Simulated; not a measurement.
# InNdAg2, a composed functional +U: a self-consistent calculation at fixed positions

Program: an electronic-structure code (development build), plane waves with its own PAW datasets. The cell is a known structure type with other elements put in, at an estimated volume. It was generated, and needn't be a real material.

## Input

Lengths are in Å, energies in eV and positions fractional. Keys for the starting density, mixing and convergence are left out.

```yaml
crystal:
  lattice:
    - [0.0, 3.56397062, 3.56397062]
    - [3.56397062, 0.0, 3.56397062]
    - [3.56397062, 3.56397062, 0.0]
  atoms:
    - { symbol: In, position: [0.0, 0.0, 0.0] }
    - { symbol: Nd, position: [0.5, 0.5, 0.5] }
    - { symbol: Ag, position: [0.25, 0.25, 0.25] }
    - { symbol: Ag, position: [0.75, 0.75, 0.75] }
kpoints:
  mp_grid: { grid: [5, 5, 5], shift: [0.0, 0.0, 0.0] }
magnetization:
  spin_polarized: false
scf:
  occupations: { method: tetrahedron }
hamiltonian:
  pseudopotentials: { kind: paw }
  xc: { exchange: rpw86, correlation: pbe }
  hubbard:
    projectors: all-electron-ortho-atomic
    sites: [{ species: Nd, l: f, u_eff: 4.22 }]
basis:
  ecutwfc: 420
```

## Result

- Free energy: -28307.6366 eV per cell, -7076.9092 eV per atom (its zero depends on the PAW datasets)
- Valence electrons: 65
- k-points at the start of the run: 63 (the crystal's symmetry wasn't imposed)
- Spin: not polarised

Electrons near each atom are the smooth valence density's integral over a sphere (radii in Å: In 1.40, Nd 1.40, Ag 1.40). The spheres may overlap, only waves up to 11 Å⁻¹ are summed, and the values aren't ionic charges.

| Atom | Electrons |
|---|---|
| In 1 | 11.46 |
| Nd 2 | 11.57 |
| Ag 3 | 18.10 |
| Ag 4 | 18.10 |

Eigenvalues of the Hubbard occupation matrices (for one spin):

- Nd 2 4f: 0.00 0.00 0.00 0.00 0.00 0.70 0.98

Long-wave Fourier components of the smooth valence density, as its integral over the cell times exp(-iG·r), in electrons:

| h k l | d, Å | Re | Im |
|---|---|---|---|
| 0 0 1 | 4.115 | 0.51 | 0.00 |
| 0 1 0 | 4.115 | 0.51 | 0.00 |
| 1 0 0 | 4.115 | 0.51 | 0.00 |
| 1 1 1 | 4.115 | 0.51 | 0.00 |
| 0 1 1 | 3.564 | -11.6 | 0.00 |
| 1 0 1 | 3.564 | -11.6 | 0.00 |
| 1 1 0 | 3.564 | -11.6 | 0.00 |
| 0 1 -1 | 2.520 | 33.2 | 0.00 |
| 1 0 -1 | 2.520 | 33.2 | 0.00 |
| 1 1 2 | 2.520 | 33.2 | 0.00 |
| 1 -1 0 | 2.520 | 33.2 | 0.00 |
| 1 2 1 | 2.520 | 33.2 | 0.00 |
| 2 1 1 | 2.520 | 33.2 | 0.00 |
| 0 1 2 | 2.149 | 1.41 | 0.00 |

This state isn't known to be the ground state.
